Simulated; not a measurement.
# Cm2Cl6, PBE: a self-consistent calculation at fixed positions

Program: an electronic-structure code (development build), plane waves with its own PAW datasets. The cell is strained, with displaced atoms. It was generated, and needn't be a real material.

## Input

Lengths are in Å, energies in eV and positions fractional. Keys for the starting density, mixing and convergence are left out.

```yaml
crystal:
  lattice:
    - [3.644682, 6.345817, -0.005792]
    - [-3.679824, 6.366106, 0.015314]
    - [-0.011978, 0.00312, 4.164248]
  atoms:
    - { symbol: Cm, position: [0.325983, 0.324171, 0.312441] }
    - { symbol: Cm, position: [0.695877, 0.631895, 0.814947] }
    - { symbol: Cl, position: [0.40353, 0.912498, 0.181389] }
    - { symbol: Cl, position: [0.107897, 0.35063, 0.724037] }
    - { symbol: Cl, position: [0.726506, 0.356899, 0.273331] }
    - { symbol: Cl, position: [0.582917, 0.101214, 0.743075] }
    - { symbol: Cl, position: [0.899742, 0.731077, 0.254646] }
    - { symbol: Cl, position: [0.33579, 0.581348, 0.784487] }
kpoints:
  mp_grid: { grid: [3, 3, 4], shift: [0.5, 0.5, 0.0] }
magnetization:
  spin_polarized: false
scf:
  occupations: { method: fermi_dirac }
  lower_state_search: "off"
hamiltonian:
  pseudopotentials: { kind: paw }
  xc: pbe
basis:
  ecutwfc: 420
```

## Result

- Free energy: -38870.3013 eV per cell, -4858.7877 eV per atom (its zero depends on the PAW datasets)
- Energy extrapolated to zero smearing: -38869.5858 eV per cell
- Valence electrons: 78
- k-points at the start of the run: 19
- Spin: not polarised

Electrons near each atom are the smooth valence density's integral over a sphere (radii in Å: Cm 1.40, Cl 1.28). The spheres may overlap, only waves up to 11 Å⁻¹ are summed, and the values aren't ionic charges.

| Atom | Electrons |
|---|---|
| Cm 1 | 15.62 |
| Cm 2 | 15.42 |
| Cl 3 | 6.27 |
| Cl 4 | 6.48 |
| Cl 5 | 6.24 |
| Cl 6 | 6.30 |
| Cl 7 | 6.23 |
| Cl 8 | 6.27 |

Long-wave Fourier components of the smooth valence density, as its integral over the cell times exp(-iG·r), in electrons:

| h k l | d, Å | Re | Im |
|---|---|---|---|
| 0 1 0 | 6.362 | -20.2 | -3.39 |
| 1 1 0 | 6.356 | -20.2 | 1.78 |
| 1 0 0 | 6.331 | -16.6 | 0.95 |
| 0 0 1 | 4.164 | 1.40 | 0.21 |
| 1 2 0 | 3.676 | 14.2 | 3.69 |
| 1 -1 0 | 3.662 | 12.6 | -3.72 |
| 2 1 0 | 3.659 | 14.6 | 2.27 |
| 0 1 1 | 3.493 | -9.36 | 4.39 |
| 1 0 -1 | 3.486 | 8.13 | 6.69 |
| 1 1 1 | 3.486 | 10.5 | -8.31 |
| 1 1 -1 | 3.481 | -8.87 | -8.18 |
| 0 1 -1 | 3.475 | 9.97 | 14.5 |
| 1 0 1 | 3.472 | -11.8 | 4.87 |
| 0 2 0 | 3.181 | -7.69 | 0.97 |

This state isn't known to be the ground state.
